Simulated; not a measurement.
# Ag4Lu, PBEsol: a self-consistent calculation at fixed positions

Program: an electronic-structure code (development build), plane waves with its own PAW datasets. The cell is strained, with displaced atoms. It was generated, and needn't be a real material.

## Input

Lengths are in Å, energies in eV and positions fractional. Keys for the starting density, mixing and convergence are left out.

```yaml
crystal:
  lattice:
    - [-0.000136, -0.005995, 4.091504]
    - [3.276747, -3.258218, 2.050451]
    - [3.304104, 3.285439, -2.050669]
  atoms:
    - { symbol: Ag, position: [0.430716, 0.764995, 0.637329] }
    - { symbol: Ag, position: [0.218473, 0.380836, 0.787618] }
    - { symbol: Ag, position: [0.596026, 0.22986, 0.413829] }
    - { symbol: Ag, position: [0.831705, 0.597352, 0.20363] }
    - { symbol: Lu, position: [0.003173, 0.032448, 0.038965] }
kpoints:
  mp_grid: { grid: [5, 4, 4], shift: [0.5, 0.5, 0.0] }
magnetization:
  spin_polarized: false
scf:
  occupations: { method: fermi_dirac }
  lower_state_search: "off"
hamiltonian:
  pseudopotentials: { kind: paw }
  xc: pbesol
basis:
  ecutwfc: 420
```

## Result

- Free energy: -44701.2862 eV per cell, -8940.2572 eV per atom (its zero depends on the PAW datasets)
- Energy extrapolated to zero smearing: -44701.2633 eV per cell
- Valence electrons: 101
- k-points at the start of the run: 40
- Spin: not polarised

Electrons near each atom are the smooth valence density's integral over a sphere (radii in Å: Ag 1.40, Lu 1.40). The spheres may overlap, only waves up to 11 Å⁻¹ are summed, and the values aren't ionic charges.

| Atom | Electrons |
|---|---|
| Ag 1 | 18.20 |
| Ag 2 | 18.23 |
| Ag 3 | 18.25 |
| Ag 4 | 18.23 |
| Lu 5 | 23.00 |

Long-wave Fourier components of the smooth valence density, as its integral over the cell times exp(-iG·r), in electrons:

| h k l | d, Å | Re | Im |
|---|---|---|---|
| 0 0 1 | 4.657 | 4.63 | -0.95 |
| 0 1 0 | 4.619 | -0.64 | -5.85 |
| 1 0 -1 | 3.475 | 5.31 | 9.04 |
| 1 1 0 | 3.475 | 5.28 | -2.74 |
| 1 1 -1 | 3.473 | 1.11 | -2.78 |
| 1 0 0 | 3.464 | 4.04 | 0.13 |
| 0 1 1 | 3.290 | 7.74 | -4.01 |
| 0 1 -1 | 3.269 | 11.0 | 2.44 |
| 1 0 -2 | 2.394 | 4.52 | 11.7 |
| 1 1 1 | 2.391 | 4.24 | -7.10 |
| 1 1 -2 | 2.389 | 53.9 | 5.92 |
| 1 2 0 | 2.383 | 53.2 | -7.50 |
| 1 0 1 | 2.383 | 54.0 | -11.4 |
| 1 -1 -1 | 2.380 | 53.0 | 2.15 |

This state isn't known to be the ground state.
